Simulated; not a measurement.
# SbMo, PBE with spin-orbit coupling: a self-consistent calculation at fixed positions

Program: an electronic-structure code (development build), plane waves with its own PAW datasets. The cell is a known structure type with other elements put in, at an estimated volume. It was generated, and needn't be a real material.

## Input

Lengths are in Å, energies in eV and positions fractional. Keys for the starting density, mixing and convergence are left out.

```yaml
crystal:
  lattice:
    - [3.300871, 0.0, 0.0]
    - [0.0, 3.300871, 0.0]
    - [0.0, 0.0, 3.300871]
  atoms:
    - { symbol: Sb, position: [0.5, 0.5, 0.5] }
    - { symbol: Mo, position: [0.0, 0.0, 0.0] }
kpoints:
  mp_grid: { grid: [5, 5, 5], shift: [0.0, 0.0, 0.0] }
magnetization:
  noncollinear: true
  spin_orbit: true
scf:
  occupations: { method: fermi_dirac, width: 0.0778 }
hamiltonian:
  pseudopotentials: { kind: paw_fr }
  xc: pbe
basis:
  ecutwfc: 420
```

## Result

- Free energy: -11443.4868 eV per cell, -5721.7434 eV per atom (its zero depends on the PAW datasets)
- Energy extrapolated to zero smearing: -11443.4599 eV per cell
- Valence electrons: 29
- k-points at the start of the run: 10
- Spin: spinor wavefunctions, with every site's spin moment under 0.01 μB

Electrons near each atom are the smooth valence density's integral over a sphere (radii in Å: Sb 1.40, Mo 1.40). The spheres may overlap, only waves up to 11 Å⁻¹ are summed, and the values aren't ionic charges.

| Atom | Electrons |
|---|---|
| Sb 1 | 13.38 |
| Mo 2 | 12.67 |

Long-wave Fourier components of the smooth valence density, as its integral over the cell times exp(-iG·r), in electrons:

| h k l | d, Å | Re | Im |
|---|---|---|---|
| 0 0 1 | 3.301 | -1.07 | 0.00 |
| 0 1 0 | 3.301 | -1.07 | 0.00 |
| 1 0 0 | 3.301 | -1.07 | 0.00 |
| 0 1 1 | 2.334 | 12.6 | 0.00 |
| 0 1 -1 | 2.334 | 12.6 | 0.00 |
| 1 0 1 | 2.334 | 12.6 | 0.00 |
| 1 0 -1 | 2.334 | 12.6 | 0.00 |
| 1 1 0 | 2.334 | 12.6 | 0.00 |
| 1 -1 0 | 2.334 | 12.6 | 0.00 |
| 1 1 1 | 1.906 | -1.56 | 0.00 |
| 1 1 -1 | 1.906 | -1.56 | 0.00 |
| 1 -1 1 | 1.906 | -1.56 | 0.00 |
| 1 -1 -1 | 1.906 | -1.56 | 0.00 |
| 0 0 2 | 1.650 | 7.40 | 0.00 |

This state isn't known to be the ground state.
